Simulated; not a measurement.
# PbGeCu2S4, r2SCAN: a self-consistent calculation at fixed positions

Program: an electronic-structure code (development build), plane waves with its own PAW datasets. The cell is a known structure type with other elements put in, at an estimated volume. It was generated, and needn't be a real material.

## Input

Lengths are in Å, energies in eV and positions fractional. Keys for the starting density, mixing and convergence are left out.

```yaml
crystal:
  lattice:
    - [0.0, 5.573638, 0.0]
    - [5.573638, 0.0, 0.0]
    - [2.786819, 2.786819, -5.424003]
  atoms:
    - { symbol: Pb, position: [0.0, 0.0, 0.0] }
    - { symbol: Ge, position: [0.5, 0.5, 0.0] }
    - { symbol: Cu, position: [0.25, 0.75, 0.5] }
    - { symbol: Cu, position: [0.75, 0.25, 0.5] }
    - { symbol: S, position: [0.60342, 0.60342, 0.27356] }
    - { symbol: S, position: [0.39658, 0.87698, 0.72644] }
    - { symbol: S, position: [0.12302, 0.12302, 0.27356] }
    - { symbol: S, position: [0.87698, 0.39658, 0.72644] }
kpoints:
  mp_grid: { grid: [4, 4, 4], shift: [0.0, 0.0, 0.5] }
magnetization:
  spin_polarized: false
scf:
  occupations: { method: fermi_dirac }
  lower_state_search: "off"
hamiltonian:
  pseudopotentials: { kind: paw }
  xc: r2scan
basis:
  ecutwfc: 500
```

## Result

- Free energy: -33111.1594 eV per cell, -4138.8949 eV per atom (its zero depends on the PAW datasets)
- Energy extrapolated to zero smearing: -33111.1143 eV per cell
- Valence electrons: 90
- k-points at the start of the run: 11
- Spin: not polarised

Electrons near each atom are the smooth valence density's integral over a sphere (radii in Å: Pb 1.40, Ge 1.40, Cu 1.40, S 1.32). The spheres may overlap, only waves up to 11 Å⁻¹ are summed, and the values aren't ionic charges.

| Atom | Electrons |
|---|---|
| Pb 1 | 12.14 |
| Ge 2 | 12.80 |
| Cu 3 | 18.66 |
| Cu 4 | 18.66 |
| S 5 | 5.43 |
| S 6 | 5.43 |
| S 7 | 5.43 |
| S 8 | 5.43 |

Long-wave Fourier components of the smooth valence density, as the integral over the cell of the density times exp(-iG·r), in electrons:

| h k l | d, Å | Re | Im |
|---|---|---|---|
| 0 0 1 | 5.424 | -14.2 | 0.00 |
| 0 1 0 | 4.958 | -1.80 | 0.00 |
| 0 1 1 | 4.958 | -1.80 | 0.00 |
| 1 0 0 | 4.958 | -1.80 | 0.00 |
| 1 0 1 | 4.958 | -1.80 | 0.00 |
| 1 1 1 | 3.941 | -11.9 | 0.00 |
| 1 -1 0 | 3.941 | -11.9 | 0.00 |
| 1 1 0 | 3.188 | 47.7 | -11.5 |
| 1 1 2 | 3.188 | 47.7 | 11.5 |
| 1 -1 1 | 3.188 | 47.7 | -11.5 |
| 1 -1 -1 | 3.188 | 47.7 | 11.5 |
| 0 1 2 | 3.034 | -1.46 | 0.00 |
| 0 1 -1 | 3.034 | -1.46 | 0.00 |
| 1 0 2 | 3.034 | -1.46 | 0.00 |

This state isn't known to be the ground state.
